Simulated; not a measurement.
# CaAu2Ge2, PBE: a self-consistent calculation at fixed positions

Program: an electronic-structure code (development build), plane waves with its own PAW datasets. The cell matches entry 7209401 of the Crystallography Open Database, at 1.007 times its volume per atom.

## Input

Lengths are in Å, energies in eV and positions fractional. Keys for the starting density, mixing and convergence are left out.

```yaml
crystal:
  lattice:
    - [0.0, 4.440878, 0.0]
    - [4.440878, 0.0, 0.0]
    - [2.220439, 2.220439, -5.12756]
  atoms:
    - { symbol: Ca, position: [0.0, 0.0, 0.0] }
    - { symbol: Au, position: [0.75, 0.25, 0.5] }
    - { symbol: Au, position: [0.25, 0.75, 0.5] }
    - { symbol: Ge, position: [0.379, 0.379, 0.242] }
    - { symbol: Ge, position: [0.621, 0.621, 0.758] }
kpoints:
  mp_grid: { grid: [5, 5, 4], shift: [0.0, 0.0, 0.0] }
magnetization:
  spin_polarized: false
scf:
  occupations: { method: cold, width: 0.0262 }
  lower_state_search: "off"
hamiltonian:
  pseudopotentials: { kind: paw }
  xc: pbe
basis:
  ecutwfc: 420
```

## Result

- Free energy: -36707.5871 eV per cell, -7341.5174 eV per atom (its zero depends on the PAW datasets)
- Energy extrapolated to zero smearing: -36707.5869 eV per cell
- Valence electrons: 76
- k-points at the start of the run: 33
- Spin: not polarised

Electrons near each atom are the smooth valence density's integral over a sphere (radii in Å: Ca 1.40, Au 1.40, Ge 1.40). The spheres may overlap, only waves up to 11 Å⁻¹ are summed, and the values aren't ionic charges.

| Atom | Electrons |
|---|---|
| Ca 1 | 8.36 |
| Au 2 | 17.98 |
| Au 3 | 17.98 |
| Ge 4 | 13.11 |
| Ge 5 | 13.11 |

Long-wave Fourier components of the smooth valence density, as its integral over the cell times exp(-iG·r), in electrons:

| h k l | d, Å | Re | Im |
|---|---|---|---|
| 0 0 1 | 5.128 | -22.8 | 0.00 |
| 0 1 0 | 4.075 | -9.31 | 0.00 |
| 0 1 1 | 4.075 | -9.31 | 0.00 |
| 1 0 0 | 4.075 | -9.31 | 0.00 |
| 1 0 1 | 4.075 | -9.31 | 0.00 |
| 1 1 1 | 3.140 | 1.23 | 0.00 |
| 1 -1 0 | 3.140 | 1.19 | 0.00 |
| 0 1 2 | 2.709 | 16.9 | 0.00 |
| 0 1 -1 | 2.709 | 16.9 | 0.00 |
| 1 0 2 | 2.709 | 16.9 | 0.00 |
| 1 0 -1 | 2.709 | 16.9 | 0.00 |
| 1 1 0 | 2.678 | 26.9 | 0.00 |
| 1 1 2 | 2.678 | 26.9 | 0.00 |
| 1 -1 1 | 2.678 | 26.9 | 0.00 |

This state isn't known to be the ground state.
